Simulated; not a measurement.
# Pt2Ce2TeClS3Cu3, PBE: a self-consistent calculation at fixed positions

Program: an electronic-structure code (development build), plane waves with its own PAW datasets. The cell is a stack of two films. It was generated, and needn't be a real material.

## Input

Lengths are in Å, energies in eV and positions fractional. Keys for the starting density, mixing and convergence are left out.

```yaml
crystal:
  lattice:
    - [5.717081, -0.012331, 0.056557]
    - [0.9553, -5.745181, 0.092023]
    - [0.089297, -0.13029, 9.033513]
  atoms:
    - { symbol: Pt, position: [0.60852, 0.205157, 0.225178] }
    - { symbol: Pt, position: [0.203471, 0.570436, 0.112427] }
    - { symbol: Ce, position: [0.107298, 0.093022, 0.128878] }
    - { symbol: Ce, position: [0.706506, 0.68434, 0.203863] }
    - { symbol: Te, position: [0.317807, 0.539009, 0.50047] }
    - { symbol: Cl, position: [0.661403, 0.885472, 0.670673] }
    - { symbol: S, position: [0.090525, 0.809837, 0.903502] }
    - { symbol: S, position: [0.589827, 0.319049, 0.907787] }
    - { symbol: S, position: [0.060222, 0.280119, 0.615562] }
    - { symbol: Cu, position: [0.878974, 0.520348, 0.786817] }
    - { symbol: Cu, position: [0.300635, 0.108817, 0.789419] }
    - { symbol: Cu, position: [0.833289, 0.035628, 0.460794] }
kpoints:
  mp_grid: { grid: [3, 3, 2], shift: [0.0, 0.5, 0.0] }
magnetization:
  spin_polarized: false
scf:
  occupations: { method: fermi_dirac }
  lower_state_search: "off"
hamiltonian:
  pseudopotentials: { kind: paw }
  xc: pbe
basis:
  ecutwfc: 420
```

## Result

- Free energy: -68842.3148 eV per cell, -5736.8596 eV per atom (its zero depends on the PAW datasets)
- Energy extrapolated to zero smearing: -68842.0197 eV per cell
- Valence electrons: 158
- k-points at the start of the run: 10
- Spin: not polarised

Electrons near each atom are the smooth valence density's integral over a sphere (radii in Å: Pt 1.40, Ce 1.40, Te 1.40, Cl 1.28, S 1.32, Cu 1.40). The spheres may overlap, only waves up to 11 Å⁻¹ are summed, and the values aren't ionic charges.

| Atom | Electrons |
|---|---|
| Pt 1 | 16.90 |
| Pt 2 | 16.98 |
| Ce 3 | 9.33 |
| Ce 4 | 9.28 |
| Te 5 | 13.95 |
| Cl 6 | 6.24 |
| S 7 | 5.40 |
| S 8 | 5.13 |
| S 9 | 5.39 |
| Cu 10 | 18.45 |
| Cu 11 | 18.49 |
| Cu 12 | 18.31 |

Long-wave Fourier components of the smooth valence density, as its integral over the cell times exp(-iG·r), in electrons:

| h k l | d, Å | Re | Im |
|---|---|---|---|
| 0 0 1 | 9.029 | 3.73 | 1.25 |
| 0 1 0 | 5.741 | -2.41 | -15.3 |
| 1 0 0 | 5.637 | 8.63 | -0.53 |
| 0 1 1 | 4.909 | -10.9 | -0.38 |
| 1 0 1 | 4.814 | 10.6 | -4.45 |
| 0 1 -1 | 4.783 | -12.5 | 3.57 |
| 1 0 -1 | 4.750 | -6.76 | -26.2 |
| 0 0 2 | 4.515 | -19.8 | -7.53 |
| 1 1 0 | 4.404 | -4.35 | 21.2 |
| 1 1 1 | 4.012 | 18.6 | -46.6 |
| 1 1 -1 | 3.907 | -44.2 | 20.1 |
| 1 -1 0 | 3.725 | -4.53 | 0.63 |
| 0 1 2 | 3.599 | 6.89 | 22.7 |
| 1 0 2 | 3.550 | -3.29 | -9.38 |

This state isn't known to be the ground state.
